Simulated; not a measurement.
# Mn2, revPBE: a self-consistent calculation at fixed positions

Program: an electronic-structure code (development build), plane waves with its own PAW datasets. The cell is a known structure type with other elements put in, at an estimated volume. It was generated, and needn't be a real material.

## Input

Lengths are in Å, energies in eV and positions fractional. Keys for the starting density, mixing and convergence are left out.

```yaml
crystal:
  lattice:
    - [2.76536263, 0.0, 0.0]
    - [-1.38268132, 2.39487429, 0.0]
    - [0.0, 0.0, 4.47988747]
  atoms:
    - { symbol: Mn, position: [0.333333333, 0.666666667, 0.25], spin: 2.59, spin_axis: [-0.96208, -0.09305, -0.25642] }
    - { symbol: Mn, position: [0.666666667, 0.333333333, 0.75], spin: 2.59, spin_axis: [-0.26702, -0.90319, -0.33609] }
kpoints:
  mp_grid: { grid: [7, 7, 4], shift: [0.0, 0.0, 0.5] }
magnetization:
  noncollinear: true
  spin_orbit: false
scf:
  occupations: { method: fermi_dirac, width: 0.1039 }
hamiltonian:
  pseudopotentials: { kind: paw }
  xc: revpbe
basis:
  ecutwfc: 420
```

## Result

The moments were held by a constraint that the input above leaves out: spin_locking {"lock_directions": true}.

- Free energy: -7803.4416 eV per cell, -3901.7208 eV per atom (its zero depends on the PAW datasets)
- Energy extrapolated to zero smearing: -7803.3908 eV per cell
- Valence electrons: 30
- k-points at the start of the run: 16
- Spin: spinor wavefunctions
- Total spin moment of the cell: about (-4.1, -3.3, -2.0) μB

Electrons near each atom are the smooth valence density's integral over a sphere (radii in Å: Mn 1.40). The spheres may overlap, only waves up to 11 Å⁻¹ are summed, and the values aren't ionic charges. The spin moments are the program's own, under a smooth weight round each atom that overlaps its neighbours', so an atom can show some of a neighbour's spin and they needn't add up to the total.

| Atom | Electrons | Spin moment (x, y, z), μB |
|---|---|---|
| Mn 1 | 14.33 | -2.94, -0.31, -0.79 |
| Mn 2 | 14.33 | -0.84, -2.76, -1.03 |

Long-wave Fourier components of the smooth valence density, as its integral over the cell times exp(-iG·r), in electrons:

| h k l | d, Å | Re | Im |
|---|---|---|---|
| 1 0 0 | 2.395 | -8.83 | 0.00 |
| 0 1 0 | 2.395 | -8.83 | 0.00 |
| 1 -1 0 | 2.395 | -8.83 | 0.00 |
| 0 0 2 | 2.240 | -16.7 | 0.00 |
| 1 0 1 | 2.112 | -13.6 | 0.00 |
| 1 0 -1 | 2.112 | 13.6 | 0.00 |
| 0 1 1 | 2.112 | 13.6 | 0.00 |
| 0 1 -1 | 2.112 | -13.6 | 0.00 |
| 1 -1 1 | 2.112 | 13.6 | 0.00 |
| 1 -1 -1 | 2.112 | -13.6 | 0.00 |
| 1 0 2 | 1.636 | 5.99 | 0.00 |
| 1 0 -2 | 1.636 | 5.99 | 0.00 |
| 1 -1 2 | 1.636 | 5.99 | 0.00 |
| 1 -1 -2 | 1.636 | 5.99 | 0.00 |
